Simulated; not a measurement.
# Fe2O6Sr2, PBEsol +U: a self-consistent calculation at fixed positions

Program: an electronic-structure code (development build), plane waves with its own PAW datasets. The cell is a known structure type with other elements put in, at an estimated volume. It was generated, and needn't be a real material.

## Input

Lengths are in Å, energies in eV and positions fractional. Keys for the starting density, mixing and convergence are left out.

```yaml
crystal:
  lattice:
    - [3.96272667, 0.0, 0.0]
    - [0.0, 3.96272667, 0.0]
    - [0.0, 0.0, 7.92545334]
  atoms:
    - { symbol: Fe, position: [0.0, 0.0, 0.0], spin: 4.0 }
    - { symbol: Fe, position: [0.0, 0.0, 0.5], spin: 4.0 }
    - { symbol: O, position: [0.5, 0.0, 0.0] }
    - { symbol: O, position: [0.5, 0.0, 0.5] }
    - { symbol: O, position: [0.0, 0.5, 0.0] }
    - { symbol: O, position: [0.0, 0.5, 0.5] }
    - { symbol: O, position: [0.0, 0.0, 0.25] }
    - { symbol: O, position: [0.0, 0.0, 0.75] }
    - { symbol: Sr, position: [0.5, 0.5, 0.25] }
    - { symbol: Sr, position: [0.5, 0.5, 0.75] }
kpoints:
  mp_grid: { grid: [5, 5, 3], shift: [0.0, 0.0, 0.0] }
magnetization:
  spin_polarized: true
scf:
  occupations: { method: fermi_dirac, width: 0.0615 }
hamiltonian:
  pseudopotentials: { kind: paw }
  xc: pbesol
  hubbard:
    projectors: all-electron-ortho-atomic
    sites: [{ species: Fe, l: d, u_eff: 3.38 }]
basis:
  ecutwfc: 420
```

## Result

- Free energy: -19247.6535 eV per cell, -1924.7654 eV per atom (its zero depends on the PAW datasets)
- Energy extrapolated to zero smearing: -19247.6320 eV per cell
- Valence electrons: 88
- k-points at the start of the run: 12
- Spin: collinear
- Total spin moment of the cell: about 8.4 μB

Electrons near each atom are the smooth valence density's integral over a sphere (radii in Å: Fe 1.40, O 0.95, Sr 1.40). The spheres may overlap, only waves up to 11 Å⁻¹ are summed, and the values aren't ionic charges. The spin moments are the program's own, from other spheres that don't overlap.

| Atom | Electrons | Spin moment, μB |
|---|---|---|
| Fe 1 | 16.04 | 3.48 |
| Fe 2 | 16.04 | 3.48 |
| O 3 | 5.61 | 0.12 |
| O 4 | 5.61 | 0.12 |
| O 5 | 5.61 | 0.12 |
| O 6 | 5.61 | 0.12 |
| O 7 | 5.60 | 0.11 |
| O 8 | 5.60 | 0.11 |
| Sr 9 | 8.02 | 0.01 |
| Sr 10 | 8.02 | 0.01 |

Long-wave Fourier components of the smooth valence density, as its integral over the cell times exp(-iG·r), in electrons:

| h k l | d, Å | Re | Im |
|---|---|---|---|
| 0 0 2 | 3.963 | 23.3 | 0.00 |
| 0 1 0 | 3.963 | 23.3 | 0.00 |
| 1 0 0 | 3.963 | 23.3 | 0.00 |
| 0 1 2 | 2.802 | 21.3 | 0.00 |
| 0 1 -2 | 2.802 | 21.3 | 0.00 |
| 1 0 2 | 2.802 | 21.3 | 0.00 |
| 1 0 -2 | 2.802 | 21.3 | 0.00 |
| 1 1 0 | 2.802 | 21.3 | 0.00 |
| 1 -1 0 | 2.802 | 21.3 | 0.00 |
| 1 1 2 | 2.288 | -8.78 | 0.00 |
| 1 1 -2 | 2.288 | -8.78 | 0.00 |
| 1 -1 2 | 2.288 | -8.78 | 0.00 |
| 1 -1 -2 | 2.288 | -8.78 | 0.00 |
| 0 0 4 | 1.981 | 38.6 | 0.00 |

This state isn't known to be the ground state.
